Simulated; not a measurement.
# Nb2P2S2, PBE with spin-orbit coupling: a self-consistent calculation at fixed positions

Program: an electronic-structure code (development build), plane waves with its own PAW datasets. The cell is strained, with displaced atoms. It was generated, and needn't be a real material.

## Input

Lengths are in Å, energies in eV and positions fractional. Keys for the starting density, mixing and convergence are left out.

```yaml
crystal:
  lattice:
    - [-0.066602, 0.064122, 4.751814]
    - [3.365379, -0.004622, -0.048461]
    - [1.708005, 5.815873, -2.319527]
  atoms:
    - { symbol: Nb, position: [0.630667, 0.906093, 0.274845], spin: 1, spin_axis: [0.26317, 0.89611, -0.35739] }
    - { symbol: Nb, position: [0.345327, 0.156411, 0.740398], spin: 1, spin_axis: [0.26317, 0.89611, -0.35739] }
    - { symbol: P, position: [0.210197, 0.408488, 0.015705] }
    - { symbol: P, position: [0.812413, 0.512394, 0.064036] }
    - { symbol: S, position: [0.172901, 0.682447, 0.463809] }
    - { symbol: S, position: [0.823466, 0.112334, 0.574994] }
kpoints:
  mp_grid: { grid: [4, 6, 3], shift: [0.0, 0.5, 0.5] }
magnetization:
  noncollinear: true
  spin_orbit: true
scf:
  occupations: { method: fermi_dirac, width: 0.1006 }
hamiltonian:
  pseudopotentials: { kind: paw_fr }
  xc: pbe
basis:
  ecutwfc: 420
```

## Result

- Free energy: -12423.1132 eV per cell, -2070.5189 eV per atom (its zero depends on the PAW datasets)
- Energy extrapolated to zero smearing: -12423.0543 eV per cell
- Valence electrons: 48
- k-points at the start of the run: 72
- Spin: spinor wavefunctions, with every site's spin moment under 0.01 μB

Electrons near each atom are the smooth valence density's integral over a sphere (radii in Å: Nb 1.40, P 1.39, S 1.32). The spheres may overlap, only waves up to 11 Å⁻¹ are summed, and the values aren't ionic charges.

| Atom | Electrons |
|---|---|
| Nb 1 | 11.86 |
| Nb 2 | 11.79 |
| P 3 | 5.00 |
| P 4 | 4.97 |
| S 5 | 5.86 |
| S 6 | 5.81 |

Long-wave Fourier components of the smooth valence density, as its integral over the cell times exp(-iG·r), in electrons:

| h k l | d, Å | Re | Im |
|---|---|---|---|
| 0 0 1 | 5.849 | -3.95 | -0.67 |
| 1 0 0 | 4.442 | -5.99 | -0.98 |
| 1 0 -1 | 4.359 | -13.1 | -1.61 |
| 0 1 0 | 3.235 | 7.46 | -2.29 |
| 0 1 1 | 3.231 | 5.89 | -1.93 |
| 1 0 1 | 3.055 | 9.37 | 0.30 |
| 1 0 -2 | 2.974 | 9.17 | 1.47 |
| 0 0 2 | 2.924 | -6.25 | -1.31 |
| 1 -1 -1 | 2.783 | -7.54 | -6.20 |
| 1 1 0 | 2.709 | -10.2 | 3.81 |
| 0 1 -1 | 2.550 | -11.9 | -1.08 |
| 0 1 2 | 2.545 | -12.3 | 2.52 |
| 1 -1 0 | 2.530 | -0.97 | 2.13 |
| 1 -1 -2 | 2.496 | -1.68 | 1.93 |

This state isn't known to be the ground state.
